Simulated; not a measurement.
# Ag4S6Ge2, LDA: a self-consistent calculation at fixed positions

Program: an electronic-structure code (development build), plane waves with its own PAW datasets. The cell matches entry 7209367 of the Crystallography Open Database, at 1.020 times its volume per atom.

## Input

Lengths are in Å, energies in eV and positions fractional. Keys for the starting density, mixing and convergence are left out.

```yaml
crystal:
  lattice:
    - [5.933864, 3.562533, 0.0]
    - [5.933864, -3.562533, 0.0]
    - [0.0, 0.0, -6.385283]
  atoms:
    - { symbol: Ag, position: [0.998, 0.306, 0.027] }
    - { symbol: Ag, position: [0.002, 0.694, 0.527] }
    - { symbol: Ag, position: [0.694, 0.002, 0.027] }
    - { symbol: Ag, position: [0.306, 0.998, 0.527] }
    - { symbol: S, position: [0.319, 0.681, 0.689] }
    - { symbol: S, position: [0.681, 0.319, 0.189] }
    - { symbol: S, position: [0.948, 0.336, 0.596] }
    - { symbol: S, position: [0.052, 0.664, 0.096] }
    - { symbol: S, position: [0.664, 0.052, 0.596] }
    - { symbol: S, position: [0.336, 0.948, 0.096] }
    - { symbol: Ge, position: [0.405, 0.595, 0.048] }
    - { symbol: Ge, position: [0.595, 0.405, 0.548] }
kpoints:
  mp_grid: { grid: [3, 3, 3], shift: [0.0, 0.0, 0.5] }
magnetization:
  spin_polarized: false
scf:
  occupations: { method: fermi_dirac }
  lower_state_search: "off"
hamiltonian:
  pseudopotentials: { kind: paw }
  xc: lda
basis:
  ecutwfc: 420
```

## Result

- Free energy: -43481.0855 eV per cell, -3623.4238 eV per atom (its zero depends on the PAW datasets)
- Energy extrapolated to zero smearing: -43481.0804 eV per cell
- Valence electrons: 140
- k-points at the start of the run: 8
- Spin: not polarised

Electrons near each atom are the smooth valence density's integral over a sphere (radii in Å: Ag 1.40, S 1.32, Ge 1.40). The spheres may overlap, only waves up to 11 Å⁻¹ are summed, and the values aren't ionic charges.

| Atom | Electrons |
|---|---|
| Ag 1 | 18.02 |
| Ag 2 | 18.02 |
| Ag 3 | 18.02 |
| Ag 4 | 18.02 |
| S 5 | 5.51 |
| S 6 | 5.51 |
| S 7 | 5.27 |
| S 8 | 5.27 |
| S 9 | 5.27 |
| S 10 | 5.27 |
| Ge 11 | 13.25 |
| Ge 12 | 13.25 |

Long-wave Fourier components of the smooth valence density, as the integral over the cell of the density times exp(-iG·r), in electrons:

| h k l | d, Å | Re | Im |
|---|---|---|---|
| 0 1 0 | 6.109 | 2.01 | 0.00 |
| 1 0 0 | 6.109 | 2.01 | 0.00 |
| 1 1 0 | 5.934 | 7.58 | 0.00 |
| 0 1 1 | 4.414 | -2.44 | -11.6 |
| 0 1 -1 | 4.414 | 2.44 | -11.6 |
| 1 0 1 | 4.414 | 2.44 | 11.6 |
| 1 0 -1 | 4.414 | -2.44 | 11.6 |
| 1 -1 0 | 3.562 | -27.0 | 0.00 |
| 1 2 0 | 3.459 | -53.7 | 0.00 |
| 2 1 0 | 3.459 | -53.7 | 0.00 |
| 0 0 2 | 3.193 | 65.8 | -43.4 |
| 1 -1 1 | 3.111 | 5.57 | 57.6 |
| 1 -1 -1 | 3.111 | -5.57 | 57.6 |
| 0 2 0 | 3.054 | 11.7 | 0.00 |

This state isn't known to be the ground state.
